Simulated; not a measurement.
# Mo2C3Er2Y2O2Cl2, r2SCAN: a self-consistent calculation at fixed positions

Program: an electronic-structure code (development build), plane waves with its own PAW datasets. The cell is a stack of two films. It was generated, and needn't be a real material.

## Input

Lengths are in Å, energies in eV and positions fractional. Keys for the starting density, mixing and convergence are left out.

```yaml
crystal:
  lattice:
    - [3.723965, -0.0045, -0.014863]
    - [0.007633, -6.297114, -0.022828]
    - [-0.04021, 0.036405, 10.055395]
  atoms:
    - { symbol: Mo, position: [0.640805, 0.738121, 0.188861] }
    - { symbol: Mo, position: [0.169031, 0.553107, 0.37739] }
    - { symbol: C, position: [0.649403, 0.966072, 0.052146] }
    - { symbol: Er, position: [0.645648, 0.092971, 0.414746] }
    - { symbol: Er, position: [0.167395, 0.223216, 0.158448] }
    - { symbol: C, position: [0.152058, 0.895502, 0.2836] }
    - { symbol: C, position: [0.658856, 0.415868, 0.290594] }
    - { symbol: "Y", position: [0.989432, 0.799758, 0.622947] }
    - { symbol: "Y", position: [0.507935, 0.445887, 0.863197] }
    - { symbol: O, position: [0.992969, 0.624291, 0.854743] }
    - { symbol: O, position: [0.487841, 0.616177, 0.634255] }
    - { symbol: Cl, position: [0.98773, 0.256322, 0.613093] }
    - { symbol: Cl, position: [0.510215, 0.983177, 0.864297] }
kpoints:
  mp_grid: { grid: [5, 3, 2], shift: [0.5, 0.0, 0.5] }
magnetization:
  spin_polarized: false
scf:
  occupations: { method: gaussian, width: 0.0133 }
  lower_state_search: standard
hamiltonian:
  pseudopotentials: { kind: paw }
  xc: r2scan
basis:
  ecutwfc: 500
```

## Result

- Free energy: -45911.9248 eV per cell, -3531.6865 eV per atom (its zero depends on the PAW datasets)
- Energy extrapolated to zero smearing: -45911.9210 eV per cell
- Valence electrons: 132
- k-points at the start of the run: 15
- Spin: not polarised

Electrons near each atom are the smooth valence density's integral over a sphere (radii in Å: Mo 1.40, C 1.06, Er 1.40, Y 1.40, O 0.95, Cl 1.28). The spheres may overlap, only waves up to 11 Å⁻¹ are summed, and the values aren't ionic charges.

| Atom | Electrons |
|---|---|
| Mo 1 | 12.66 |
| Mo 2 | 12.56 |
| C 3 | 3.61 |
| Er 4 | 20.16 |
| Er 5 | 20.04 |
| C 6 | 3.61 |
| C 7 | 3.73 |
| Y 8 | 8.96 |
| Y 9 | 8.87 |
| O 10 | 5.67 |
| O 11 | 5.66 |
| Cl 12 | 6.28 |
| Cl 13 | 6.28 |

Long-wave Fourier components of the smooth valence density, as its integral over the cell times exp(-iG·r), in electrons:

| h k l | d, Å | Re | Im |
|---|---|---|---|
| 0 0 1 | 10.055 | -10.9 | -25.5 |
| 0 1 0 | 6.297 | 2.32 | -4.88 |
| 0 1 -1 | 5.354 | 9.68 | 8.01 |
| 0 1 1 | 5.319 | -17.1 | -11.3 |
| 0 0 2 | 5.027 | -12.8 | 3.55 |
| 0 1 -2 | 3.943 | 9.73 | -1.55 |
| 0 1 2 | 3.915 | 10.2 | -9.86 |
| 1 0 0 | 3.724 | -4.63 | 1.53 |
| 1 0 -1 | 3.501 | 2.27 | -8.55 |
| 1 0 1 | 3.483 | -6.19 | -7.59 |
| 0 0 3 | 3.352 | -14.5 | -1.26 |
| 1 1 0 | 3.209 | -13.7 | 11.2 |
| 1 -1 0 | 3.202 | 2.57 | 14.2 |
| 0 2 0 | 3.148 | -5.54 | -21.1 |

This state isn't known to be the ground state.
